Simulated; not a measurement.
# W4N8Au, LDA: a self-consistent calculation at fixed positions

Program: an electronic-structure code (development build), plane waves with its own PAW datasets. The cell is a crystal's, with a point defect. It was generated, and needn't be a real material.

## Input

Lengths are in Å, energies in eV and positions fractional. Keys for the starting density, mixing and convergence are left out.

```yaml
crystal:
  lattice:
    - [4.528608, 2.580748, -0.00092]
    - [-3.061941, 5.235748, 0.068383]
    - [1.476328, 0.915758, 5.684424]
  atoms:
    - { symbol: W, position: [0.975181, 0.015009, 0.999559] }
    - { symbol: W, position: [0.023874, 0.482676, 0.998539] }
    - { symbol: W, position: [0.488623, 0.745275, 0.010782] }
    - { symbol: W, position: [0.521858, 0.258266, 0.981133] }
    - { symbol: "N", position: [0.321284, 0.757258, 0.542031] }
    - { symbol: "N", position: [0.300107, 0.228437, 0.540098] }
    - { symbol: "N", position: [0.802144, 0.00735, 0.534777] }
    - { symbol: "N", position: [0.847654, 0.484703, 0.530227] }
    - { symbol: "N", position: [0.176616, 0.497925, 0.486381] }
    - { symbol: "N", position: [0.17457, 0.006072, 0.465237] }
    - { symbol: "N", position: [0.671912, 0.730741, 0.470185] }
    - { symbol: "N", position: [0.685857, 0.257427, 0.467731] }
    - { symbol: Au, position: [0.445943, 0.002789, 0.652402] }
kpoints:
  mp_grid: { grid: [4, 3, 3], shift: [0.0, 0.0, 0.0] }
magnetization:
  spin_polarized: false
scf:
  occupations: { method: fermi_dirac }
  lower_state_search: "off"
hamiltonian:
  pseudopotentials: { kind: paw }
  xc: lda
basis:
  ecutwfc: 420
```

## Result

- Free energy: -56331.4681 eV per cell, -4333.1899 eV per atom (its zero depends on the PAW datasets)
- Energy extrapolated to zero smearing: -56331.2955 eV per cell
- Valence electrons: 115
- k-points at the start of the run: 19
- Spin: not polarised

Electrons near each atom are the smooth valence density's integral over a sphere (radii in Å: W 1.40, N 1.02, Au 1.40). The spheres may overlap, only waves up to 11 Å⁻¹ are summed, and the values aren't ionic charges.

| Atom | Electrons |
|---|---|
| W 1 | 12.07 |
| W 2 | 11.96 |
| W 3 | 12.03 |
| W 4 | 12.11 |
| N 5 | 4.83 |
| N 6 | 4.97 |
| N 7 | 4.89 |
| N 8 | 4.55 |
| N 9 | 4.47 |
| N 10 | 4.68 |
| N 11 | 4.51 |
| N 12 | 4.64 |
| Au 13 | 19.79 |

Long-wave Fourier components of the smooth valence density, as its integral over the cell times exp(-iG·r), in electrons:

| h k l | d, Å | Re | Im |
|---|---|---|---|
| 0 1 0 | 6.064 | 15.7 | -3.51 |
| 0 0 1 | 5.684 | 1.93 | 15.0 |
| 1 0 0 | 4.985 | -14.0 | -4.72 |
| 1 0 1 | 4.447 | 11.8 | -7.98 |
| 0 1 1 | 4.194 | -7.02 | 10.5 |
| 0 1 -1 | 4.101 | -10.8 | -12.6 |
| 1 -1 0 | 3.884 | -15.2 | 0.31 |
| 1 1 0 | 3.818 | -10.8 | -5.26 |
| 1 1 1 | 3.590 | 11.7 | -5.92 |
| 1 -1 1 | 3.582 | 11.6 | -4.05 |
| 1 0 -1 | 3.300 | 2.08 | 13.0 |
| 0 2 0 | 3.032 | 11.4 | -0.74 |
| 1 -1 -1 | 2.929 | 2.10 | 14.8 |
| 1 1 -1 | 2.869 | 7.16 | 12.8 |

This state isn't known to be the ground state.
